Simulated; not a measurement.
# F12Sb2Ba, a composed functional: a self-consistent calculation at fixed positions

Program: an electronic-structure code (development build), plane waves with its own PAW datasets. The cell is strained, with displaced atoms. It was generated, and needn't be a real material.

## Input

Lengths are in Å, energies in eV and positions fractional. Keys for the starting density, mixing and convergence are left out.

```yaml
crystal:
  lattice:
    - [4.961928, 0.000904, -0.001982]
    - [-2.298823, 4.612399, -0.000202]
    - [-1.563078, -3.264647, 7.982323]
  atoms:
    - { symbol: F, position: [0.30662, 0.869835, 0.514831] }
    - { symbol: Sb, position: [0.900919, 0.625265, 0.402126] }
    - { symbol: Sb, position: [0.581555, 0.277137, 0.893605] }
    - { symbol: F, position: [0.171993, 0.019589, 0.779314] }
    - { symbol: F, position: [0.794926, 0.855777, 0.51274] }
    - { symbol: F, position: [0.465992, 0.496054, 0.018963] }
    - { symbol: F, position: [0.629109, 0.486357, 0.771988] }
    - { symbol: F, position: [0.69223, 0.0495, 0.772905] }
    - { symbol: F, position: [0.002348, 0.383575, 0.266737] }
    - { symbol: F, position: [0.516753, 0.390312, 0.278645] }
    - { symbol: F, position: [0.525038, 0.048425, 0.02617] }
    - { symbol: F, position: [0.943164, 0.834026, 0.272269] }
    - { symbol: F, position: [0.983125, 0.512056, 0.020078] }
    - { symbol: Ba, position: [0.00504, 0.996228, 0.996387] }
    - { symbol: F, position: [0.837255, 0.396499, 0.518429] }
kpoints:
  mp_grid: { grid: [4, 4, 3], shift: [0.0, 0.0, 0.5] }
magnetization:
  spin_polarized: false
scf:
  occupations: { method: fermi_dirac, width: 0.0182 }
  lower_state_search: "off"
hamiltonian:
  pseudopotentials: { kind: paw }
  xc:
    exchange: { pbe: { weight: 1.0, kappa: 1.133, mu: 0.1213 } }
    correlation: lda
basis:
  ecutwfc: 420
```

## Result

- Free energy: -28520.6532 eV per cell, -1901.3769 eV per atom (its zero depends on the PAW datasets)
- Energy extrapolated to zero smearing: -28520.6532 eV per cell
- Valence electrons: 124
- k-points at the start of the run: 26
- Spin: not polarised

Electrons near each atom are the smooth valence density's integral over a sphere (radii in Å: F 0.96, Sb 1.40, Ba 1.40). The spheres may overlap, only waves up to 11 Å⁻¹ are summed, and the values aren't ionic charges.

| Atom | Electrons |
|---|---|
| F 1 | 6.90 |
| Sb 2 | 17.38 |
| Sb 3 | 17.02 |
| F 4 | 6.94 |
| F 5 | 6.97 |
| F 6 | 6.93 |
| F 7 | 6.96 |
| F 8 | 6.93 |
| F 9 | 6.88 |
| F 10 | 6.98 |
| F 11 | 6.88 |
| F 12 | 6.93 |
| F 13 | 6.92 |
| Ba 14 | 7.67 |
| F 15 | 6.91 |

Long-wave Fourier components of the smooth valence density, as the integral over the cell of the density times exp(-iG·r), in electrons:

| h k l | d, Å | Re | Im |
|---|---|---|---|
| 0 0 1 | 7.981 | 7.65 | -0.30 |
| 0 1 -1 | 4.548 | -7.93 | -38.8 |
| 1 0 -1 | 4.356 | -16.3 | 12.8 |
| 1 -1 0 | 4.294 | -3.47 | -33.7 |
| 0 1 0 | 4.269 | -7.54 | -4.70 |
| 1 0 0 | 4.181 | 4.06 | 24.7 |
| 0 0 2 | 3.990 | 11.9 | 22.6 |
| 1 -1 1 | 3.837 | 4.24 | 0.03 |
| 1 -1 -1 | 3.728 | 1.75 | 3.54 |
| 0 1 -2 | 3.696 | -5.32 | 16.5 |
| 1 0 -2 | 3.545 | 10.5 | 0.65 |
| 0 1 1 | 3.283 | 10.6 | -4.62 |
| 1 0 1 | 3.277 | -19.2 | -22.4 |
| 1 -1 2 | 2.975 | 4.03 | 1.76 |

This state isn't known to be the ground state.
